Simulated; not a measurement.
# Si2LuCo2, RPBE: a self-consistent calculation at fixed positions

Program: an electronic-structure code (development build), plane waves with its own PAW datasets. The cell is a known structure type with other elements put in, then strained and with its atoms displaced. It was generated, and needn't be a real material.

## Input

Lengths are in Å, energies in eV and positions fractional. Keys for the starting density, mixing and convergence are left out.

```yaml
crystal:
  lattice:
    - [0.019344, 3.807474, 0.045313]
    - [3.997648, 0.019344, -0.007062]
    - [2.017163, 1.857801, -4.872169]
  atoms:
    - { symbol: Si, position: [0.351948, 0.376593, 0.27746] }
    - { symbol: Si, position: [0.631678, 0.636169, 0.726134] }
    - { symbol: Lu, position: [0.978798, 0.984708, 0.006123] }
    - { symbol: Co, position: [0.754437, 0.281581, 0.472965] }
    - { symbol: Co, position: [0.262257, 0.734456, 0.503761] }
kpoints:
  mp_grid: { grid: [5, 5, 4], shift: [0.0, 0.0, 0.5] }
magnetization:
  spin_polarized: false
scf:
  occupations: { method: gaussian, width: 0.2757 }
  lower_state_search: "off"
hamiltonian:
  pseudopotentials: { kind: paw }
  xc: rpbe
basis:
  ecutwfc: 420
```

## Result

- Free energy: -26287.8723 eV per cell, -5257.5745 eV per atom (its zero depends on the PAW datasets)
- Energy extrapolated to zero smearing: -26287.8069 eV per cell
- Valence electrons: 67
- k-points at the start of the run: 50
- Spin: not polarised

Electrons near each atom are the smooth valence density's integral over a sphere (radii in Å: Si 1.40, Lu 1.40, Co 1.39). The spheres may overlap, only waves up to 11 Å⁻¹ are summed, and the values aren't ionic charges.

| Atom | Electrons |
|---|---|
| Si 1 | 4.10 |
| Si 2 | 3.86 |
| Lu 3 | 22.83 |
| Co 4 | 17.26 |
| Co 5 | 17.25 |

Long-wave Fourier components of the smooth valence density, as its integral over the cell times exp(-iG·r), in electrons:

| h k l | d, Å | Re | Im |
|---|---|---|---|
| 0 0 1 | 4.890 | -9.57 | -3.01 |
| 0 1 1 | 3.705 | 18.4 | 1.26 |
| 0 1 0 | 3.696 | 12.5 | 2.15 |
| 1 0 0 | 3.576 | 15.9 | 2.43 |
| 1 0 1 | 3.520 | 19.8 | 1.76 |
| 1 1 1 | 2.771 | -6.53 | 3.83 |
| 1 -1 0 | 2.743 | -5.94 | 0.82 |
| 0 1 2 | 2.531 | 17.4 | 0.32 |
| 0 1 -1 | 2.522 | 21.7 | 1.34 |
| 1 0 -1 | 2.505 | 14.3 | 2.89 |
| 1 0 2 | 2.448 | 10.9 | 0.41 |
| 0 0 2 | 2.445 | 35.5 | 2.07 |
| 1 1 0 | 2.425 | 36.3 | 1.10 |
| 1 -1 -1 | 2.412 | 36.5 | -0.58 |

This state isn't known to be the ground state.
